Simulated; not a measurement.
# F6ClTl2Rh, r2SCAN with spin-orbit coupling: a self-consistent calculation at fixed positions

Program: an electronic-structure code (development build), plane waves with its own PAW datasets. The cell is a crystal's, with a point defect. It was generated, and needn't be a real material.

## Input

Lengths are in Å, energies in eV and positions fractional. Keys for the starting density, mixing and convergence are left out.

```yaml
crystal:
  lattice:
    - [0.024288, 4.375858, 4.26164]
    - [4.254937, 0.091374, 4.194554]
    - [4.164504, 4.218338, 0.181807]
  atoms:
    - { symbol: F, position: [0.756897, 0.230311, 0.242679] }
    - { symbol: F, position: [0.22939, 0.765998, 0.232826] }
    - { symbol: F, position: [0.232477, 0.76207, 0.762419] }
    - { symbol: F, position: [0.763595, 0.235262, 0.770274] }
    - { symbol: F, position: [0.229052, 0.226037, 0.765254] }
    - { symbol: F, position: [0.766328, 0.77325, 0.23175] }
    - { symbol: Cl, position: [0.504663, 0.507757, 0.486214] }
    - { symbol: Tl, position: [0.260055, 0.238589, 0.253754] }
    - { symbol: Tl, position: [0.7504, 0.743313, 0.757204] }
    - { symbol: Rh, position: [0.011244, 0.998936, 0.99047] }
kpoints:
  mp_grid: { grid: [4, 4, 4], shift: [0.0, 0.0, 0.5] }
magnetization:
  noncollinear: true
  spin_orbit: true
scf:
  occupations: { method: fermi_dirac }
hamiltonian:
  pseudopotentials: { kind: paw_fr }
  xc: r2scan
basis:
  ecutwfc: 500
```

## Result

- Free energy: -35196.5492 eV per cell, -3519.6549 eV per atom (its zero depends on the PAW datasets)
- Energy extrapolated to zero smearing: -35196.4219 eV per cell
- Valence electrons: 92
- k-points at the start of the run: 32
- Spin: spinor wavefunctions, with every site's spin moment under 0.01 μB

Electrons near each atom are the smooth valence density's integral over a sphere (radii in Å: F 0.96, Cl 1.28, Tl 1.40, Rh 1.40). The spheres may overlap, only waves up to 11 Å⁻¹ are summed, and the values aren't ionic charges.

| Atom | Electrons |
|---|---|
| F 1 | 6.68 |
| F 2 | 6.71 |
| F 3 | 6.71 |
| F 4 | 6.70 |
| F 5 | 6.76 |
| F 6 | 6.72 |
| Cl 7 | 6.02 |
| Tl 8 | 11.12 |
| Tl 9 | 11.12 |
| Rh 10 | 16.90 |

Long-wave Fourier components of the smooth valence density, as its integral over the cell times exp(-iG·r), in electrons:

| h k l | d, Å | Re | Im |
|---|---|---|---|
| 1 1 1 | 4.958 | 13.4 | 0.03 |
| 1 0 0 | 4.917 | 11.7 | -0.68 |
| 0 1 0 | 4.815 | 13.1 | 0.38 |
| 0 0 1 | 4.677 | 12.2 | 0.33 |
| 1 0 1 | 4.245 | 12.3 | 1.72 |
| 0 1 1 | 4.196 | 12.1 | 0.51 |
| 1 1 0 | 4.131 | 12.3 | -0.87 |
| 2 1 1 | 3.053 | 17.8 | -1.38 |
| 1 -1 0 | 3.010 | 17.2 | -2.22 |
| 1 2 1 | 2.986 | 17.5 | -0.41 |
| 1 1 2 | 2.959 | 16.9 | 0.42 |
| 1 0 -1 | 2.903 | 16.4 | -1.91 |
| 0 1 -1 | 2.876 | 16.3 | 0.69 |
| 2 0 1 | 2.599 | 6.04 | -0.92 |

A later search on this cell and these settings reached a lower state, so the state above isn't the ground state.
